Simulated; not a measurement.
# Ba2CoO6H, PBE: a self-consistent calculation at fixed positions

Program: an electronic-structure code (development build), plane waves with its own PAW datasets. The cell is a known structure type with other elements put in, at an estimated volume. It was generated, and needn't be a real material.

## Input

Lengths are in Å, energies in eV and positions fractional. Keys for the starting density, mixing and convergence are left out.

```yaml
crystal:
  lattice:
    - [0.0, 3.937665, 3.937665]
    - [3.937665, 0.0, 3.937665]
    - [3.937665, 3.937665, 0.0]
  atoms:
    - { symbol: Ba, position: [0.25, 0.25, 0.25] }
    - { symbol: Ba, position: [0.75, 0.75, 0.75] }
    - { symbol: Co, position: [0.0, 0.0, 0.0] }
    - { symbol: O, position: [0.738, 0.262, 0.262] }
    - { symbol: O, position: [0.262, 0.738, 0.262] }
    - { symbol: O, position: [0.262, 0.738, 0.738] }
    - { symbol: O, position: [0.738, 0.262, 0.738] }
    - { symbol: O, position: [0.262, 0.262, 0.738] }
    - { symbol: O, position: [0.738, 0.738, 0.262] }
    - { symbol: H, position: [0.5, 0.5, 0.5] }
kpoints:
  mp_grid: { grid: [4, 4, 4], shift: [0.0, 0.0, 0.0] }
magnetization:
  spin_polarized: false
scf:
  occupations: { method: fermi_dirac }
  lower_state_search: "off"
hamiltonian:
  pseudopotentials: { kind: paw }
  xc: pbe
total_charge: 1
basis:
  ecutwfc: 420
```

## Result

- Free energy: -20448.1093 eV per cell, -2044.8109 eV per atom (its zero depends on the PAW datasets)
- Energy extrapolated to zero smearing: -20447.8748 eV per cell
- Valence electrons: 73
- k-points at the start of the run: 8
- Spin: not polarised

Electrons near each atom are the smooth valence density's integral over a sphere (radii in Å: Ba 1.40, Co 1.39, O 0.95, H 0.66). The spheres may overlap, only waves up to 11 Å⁻¹ are summed, and the values aren't ionic charges.

| Atom | Electrons |
|---|---|
| Ba 1 | 7.38 |
| Ba 2 | 7.38 |
| Co 3 | 16.62 |
| O 4 | 5.38 |
| O 5 | 5.38 |
| O 6 | 5.38 |
| O 7 | 5.38 |
| O 8 | 5.38 |
| O 9 | 5.38 |
| H 10 | 0.31 |

Long-wave Fourier components of the smooth valence density, as its integral over the cell times exp(-iG·r), in electrons:

| h k l | d, Å | Re | Im |
|---|---|---|---|
| 0 0 1 | 4.547 | 11.4 | 0.00 |
| 0 1 0 | 4.547 | 11.4 | 0.00 |
| 1 0 0 | 4.547 | 11.4 | 0.00 |
| 1 1 1 | 4.547 | 11.4 | 0.00 |
| 0 1 1 | 3.938 | 14.2 | 0.00 |
| 1 0 1 | 3.938 | 14.2 | 0.00 |
| 1 1 0 | 3.938 | 14.2 | 0.00 |
| 0 1 -1 | 2.784 | 10.0 | 0.00 |
| 1 0 -1 | 2.784 | 10.0 | 0.00 |
| 1 1 2 | 2.784 | 10.0 | 0.00 |
| 1 -1 0 | 2.784 | 10.0 | 0.00 |
| 1 2 1 | 2.784 | 10.0 | 0.00 |
| 2 1 1 | 2.784 | 10.0 | 0.00 |
| 0 1 2 | 2.374 | 11.1 | 0.00 |

This state isn't known to be the ground state.
